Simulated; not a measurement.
# BeTe, r2SCAN: a self-consistent calculation at fixed positions

Program: an electronic-structure code (development build), plane waves with its own PAW datasets. The cell is strained, with displaced atoms. It was generated, and needn't be a real material.

## Input

Lengths are in Å, energies in eV and positions fractional. Keys for the starting density, mixing and convergence are left out.

```yaml
crystal:
  lattice:
    - [-0.018587, 2.65801, 2.666491]
    - [2.668704, -0.006041, 2.653944]
    - [2.687286, 2.664045, -0.024623]
  atoms:
    - { symbol: Be, position: [0.023429, 0.99659, 0.988326] }
    - { symbol: Te, position: [0.252312, 0.203208, 0.270837] }
kpoints:
  mp_grid: { grid: [6, 6, 6], shift: [0.5, 0.0, 0.0] }
magnetization:
  spin_polarized: false
scf:
  occupations: { method: fermi_dirac }
  lower_state_search: "off"
hamiltonian:
  pseudopotentials: { kind: paw }
  xc: r2scan
basis:
  ecutwfc: 500
```

## Result

- Free energy: -7088.6732 eV per cell, -3544.3366 eV per atom (its zero depends on the PAW datasets)
- Energy extrapolated to zero smearing: -7088.6732 eV per cell
- Valence electrons: 18
- k-points at the start of the run: 108
- Spin: not polarised

Electrons near each atom are the smooth valence density's integral over a sphere (radii in Å: Be 1.31, Te 1.40). The spheres may overlap, only waves up to 11 Å⁻¹ are summed, and the values aren't ionic charges.

| Atom | Electrons |
|---|---|
| Be 1 | 2.34 |
| Te 2 | 14.47 |

Long-wave Fourier components of the smooth valence density, as its integral over the cell times exp(-iG·r), in electrons:

| h k l | d, Å | Re | Im |
|---|---|---|---|
| 0 0 1 | 3.107 | -0.61 | -9.61 |
| 1 0 0 | 3.098 | 0.51 | -9.80 |
| 0 1 0 | 3.079 | 3.44 | -9.21 |
| 1 1 1 | 3.069 | -0.78 | 9.50 |
| 0 1 1 | 2.687 | -7.98 | -1.34 |
| 1 1 0 | 2.672 | -7.72 | -2.39 |
| 1 0 1 | 2.664 | -7.94 | 1.19 |
| 1 0 -1 | 1.908 | 5.55 | 0.64 |
| 1 -1 0 | 1.892 | 5.30 | -1.68 |
| 1 1 2 | 1.892 | 5.46 | 0.09 |
| 0 1 -1 | 1.891 | 5.03 | 2.26 |
| 2 1 1 | 1.882 | 5.41 | 0.72 |
| 1 2 1 | 1.882 | 4.95 | 2.32 |
| 0 1 2 | 1.625 | -0.27 | 4.29 |

This state isn't known to be the ground state.
